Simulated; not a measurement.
# Cs2Nd2Se4, a composed functional: a self-consistent calculation at fixed positions

Program: an electronic-structure code (development build), plane waves with its own PAW datasets. The cell is a known structure type with other elements put in, at an estimated volume. It was generated, and needn't be a real material.

## Input

Lengths are in Å, energies in eV and positions fractional. Keys for the starting density, mixing and convergence are left out.

```yaml
crystal:
  lattice:
    - [2.111529, 3.657273, 0.0]
    - [-2.111529, 3.657273, 0.0]
    - [0.0, 0.0, 16.43517]
  atoms:
    - { symbol: Cs, position: [0.33333, 0.33334, 0.25] }
    - { symbol: Cs, position: [0.66666, 0.66667, 0.75] }
    - { symbol: Nd, position: [0.0, 0.0, 0.0] }
    - { symbol: Nd, position: [0.0, 0.0, 0.5] }
    - { symbol: Se, position: [0.33333, 0.33334, 0.5996] }
    - { symbol: Se, position: [0.66666, 0.66667, 0.0996] }
    - { symbol: Se, position: [0.33333, 0.33334, 0.9004] }
    - { symbol: Se, position: [0.66667, 0.66667, 0.4004] }
kpoints:
  mp_grid: { grid: [5, 5, 2], shift: [0.0, 0.0, 0.5] }
magnetization:
  spin_polarized: false
scf:
  occupations: { method: fermi_dirac }
  lower_state_search: "off"
hamiltonian:
  pseudopotentials: { kind: paw }
  xc:
    exchange: { pbe: { weight: 1.0, kappa: 1.045, mu: 0.1451 } }
    correlation: pbesol
basis:
  ecutwfc: 420
```

## Result

- Free energy: -47505.0544 eV per cell, -5938.1318 eV per atom (its zero depends on the PAW datasets)
- Energy extrapolated to zero smearing: -47504.3985 eV per cell
- Valence electrons: 110
- k-points at the start of the run: 5
- Spin: not polarised

Electrons near each atom are the smooth valence density's integral over a sphere (radii in Å: Cs 1.40, Nd 1.40, Se 1.40). The spheres may overlap, only waves up to 11 Å⁻¹ are summed, and the values aren't ionic charges.

| Atom | Electrons |
|---|---|
| Cs 1 | 6.70 |
| Cs 2 | 6.70 |
| Nd 3 | 11.49 |
| Nd 4 | 11.49 |
| Se 5 | 15.12 |
| Se 6 | 15.12 |
| Se 7 | 15.12 |
| Se 8 | 15.12 |

Long-wave Fourier components of the smooth valence density, as the integral over the cell of the density times exp(-iG·r), in electrons:

| h k l | d, Å | Re | Im |
|---|---|---|---|
| 0 0 2 | 8.218 | 28.7 | 0.00 |
| 0 0 4 | 4.109 | -14.2 | 0.00 |
| 1 1 0 | 3.657 | -12.7 | 0.00 |
| 0 1 0 | 3.657 | -12.7 | 0.00 |
| 1 0 0 | 3.657 | -12.7 | 0.00 |
| 1 1 1 | 3.570 | -17.6 | 0.00 |
| 1 1 -1 | 3.570 | 17.6 | 0.00 |
| 0 1 1 | 3.570 | 17.6 | 0.00 |
| 0 1 -1 | 3.570 | -17.6 | 0.00 |
| 1 0 1 | 3.570 | 17.6 | 0.00 |
| 1 0 -1 | 3.570 | -17.6 | 0.00 |
| 1 1 2 | 3.341 | 11.2 | 0.00 |
| 1 1 -2 | 3.341 | 11.2 | 0.00 |
| 0 1 2 | 3.341 | 11.2 | 0.00 |

This state isn't known to be the ground state. Spin polarisation was switched off, and a magnetic state may lie much lower.
